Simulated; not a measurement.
# ErS2Rb, r2SCAN: a self-consistent calculation at fixed positions

Program: an electronic-structure code (development build), plane waves with its own PAW datasets. The cell is a slab in vacuum. It was generated, and needn't be a real material.

## Input

Lengths are in Å, energies in eV and positions fractional. Keys for the starting density, mixing and convergence are left out.

```yaml
crystal:
  lattice:
    - [4.050647, 0.0, 0.0]
    - [-1.971686, -3.507311, 0.0]
    - [0.0, 0.0, 22.30820679]
  atoms:
    - { symbol: Er, position: [0.800504, 0.405458, 0.56121119] }
    - { symbol: S, position: [0.033924, 0.981354, 0.61897431] }
    - { symbol: S, position: [0.354096, 0.599205, 0.47177341] }
    - { symbol: Rb, position: [0.047084, 0.892131, 0.3810257] }
kpoints:
  mp_grid: { grid: [5, 5, 1], shift: [0.0, 0.0, 0.0] }
magnetization:
  spin_polarized: false
scf:
  occupations: { method: fermi_dirac }
hamiltonian:
  pseudopotentials: { kind: paw }
  xc: r2scan
efield:
  axis: 3
  dipole_correction: true
basis:
  ecutwfc: 500
```

## Result

- Free energy: -17191.5819 eV per cell, -4297.8955 eV per atom (its zero depends on the PAW datasets)
- Energy extrapolated to zero smearing: -17191.3797 eV per cell
- Valence electrons: 43
- k-points at the start of the run: 13
- Spin: not polarised

Electrons near each atom are the smooth valence density's integral over a sphere (radii in Å: Er 1.40, S 1.32, Rb 1.40). The spheres may overlap, only waves up to 11 Å⁻¹ are summed, and the values aren't ionic charges.

| Atom | Electrons |
|---|---|
| Er 1 | 19.91 |
| S 2 | 5.38 |
| S 3 | 5.30 |
| Rb 4 | 7.50 |

Long-wave Fourier components of the smooth valence density, as the integral over the cell of the density times exp(-iG·r), in electrons:

| h k l | d, Å | Re | Im |
|---|---|---|---|
| 0 0 1 | 22.308 | -36.8 | 5.23 |
| 0 0 2 | 11.154 | 21.7 | -10.1 |
| 0 0 3 | 7.436 | -4.83 | 13.7 |
| 0 0 4 | 5.577 | -7.18 | -15.2 |
| 0 0 5 | 4.462 | 12.0 | 14.1 |
| 0 0 6 | 3.718 | -11.3 | -10.5 |
| 1 0 0 | 3.531 | 11.0 | 10.1 |
| 0 1 0 | 3.507 | -8.62 | -3.27 |
| 1 0 1 | 3.487 | -15.1 | -8.45 |
| 1 0 -1 | 3.487 | -1.84 | -10.8 |
| 1 -1 0 | 3.485 | -6.35 | -11.4 |
| 0 1 1 | 3.465 | 15.0 | -1.16 |
| 0 1 -1 | 3.465 | 4.03 | 8.42 |
| 1 -1 1 | 3.443 | 9.19 | 4.91 |

This state isn't known to be the ground state. Spin polarisation was switched off, and a magnetic state may lie much lower.
